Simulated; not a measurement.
# P4Cu4Th2, r2SCAN: a self-consistent calculation at fixed positions

Program: an electronic-structure code (development build), plane waves with its own PAW datasets. The cell is strained, with displaced atoms. It was generated, and needn't be a real material.

## Input

Lengths are in Å, energies in eV and positions fractional. Keys for the starting density, mixing and convergence are left out.

```yaml
crystal:
  lattice:
    - [6.011548, 3.510558, -0.08262]
    - [-2.067779, 3.621289, -0.018752]
    - [-0.051286, -0.064385, 6.667188]
  atoms:
    - { symbol: P, position: [0.160911, 0.483566, 0.246298] }
    - { symbol: P, position: [0.654235, 0.990551, 0.227118] }
    - { symbol: P, position: [0.330606, 0.975593, 0.735675] }
    - { symbol: P, position: [0.825281, 0.480318, 0.746556] }
    - { symbol: Cu, position: [0.149635, 0.481249, 0.607054] }
    - { symbol: Cu, position: [0.662219, 0.980836, 0.627811] }
    - { symbol: Cu, position: [0.335873, 0.986232, 0.353604] }
    - { symbol: Cu, position: [0.825148, 0.486107, 0.345651] }
    - { symbol: Th, position: [0.016351, 0.993918, 0.996948] }
    - { symbol: Th, position: [0.527777, 0.538908, 0.007295] }
kpoints:
  mp_grid: { grid: [3, 4, 3], shift: [0.5, 0.0, 0.5] }
magnetization:
  spin_polarized: false
scf:
  occupations: { method: gaussian, width: 0.0153 }
  lower_state_search: "off"
hamiltonian:
  pseudopotentials: { kind: paw }
  xc: r2scan
basis:
  ecutwfc: 500
```

## Result

- Free energy: -56057.9610 eV per cell, -5605.7961 eV per atom (its zero depends on the PAW datasets)
- Energy extrapolated to zero smearing: -56057.9610 eV per cell
- Valence electrons: 120
- k-points at the start of the run: 19
- Spin: not polarised

Electrons near each atom are the smooth valence density's integral over a sphere (radii in Å: P 1.39, Cu 1.40, Th 1.40). The spheres may overlap, only waves up to 11 Å⁻¹ are summed, and the values aren't ionic charges.

| Atom | Electrons |
|---|---|
| P 1 | 4.79 |
| P 2 | 4.90 |
| P 3 | 4.68 |
| P 4 | 4.73 |
| Cu 5 | 18.45 |
| Cu 6 | 18.45 |
| Cu 7 | 18.52 |
| Cu 8 | 18.49 |
| Th 9 | 8.52 |
| Th 10 | 8.66 |

Long-wave Fourier components of the smooth valence density, as its integral over the cell times exp(-iG·r), in electrons:

| h k l | d, Å | Re | Im |
|---|---|---|---|
| 1 0 0 | 6.960 | -0.08 | 2.00 |
| 0 0 1 | 6.666 | -28.6 | -5.13 |
| 1 0 -1 | 4.871 | 0.27 | 1.19 |
| 1 0 1 | 4.759 | -1.86 | 2.92 |
| 0 1 0 | 4.170 | 0.15 | 1.82 |
| 1 1 0 | 3.592 | -28.0 | -8.21 |
| 1 -1 0 | 3.562 | -26.7 | 1.89 |
| 0 1 -1 | 3.549 | 1.38 | -0.74 |
| 0 1 1 | 3.521 | 0.63 | 3.79 |
| 2 0 0 | 3.480 | -23.1 | -5.62 |
| 0 0 2 | 3.333 | -6.30 | -2.74 |
| 1 1 -1 | 3.188 | 59.8 | -0.19 |
| 1 -1 -1 | 3.147 | 58.9 | -8.78 |
| 1 1 1 | 3.136 | -1.37 | -4.45 |

This state isn't known to be the ground state.
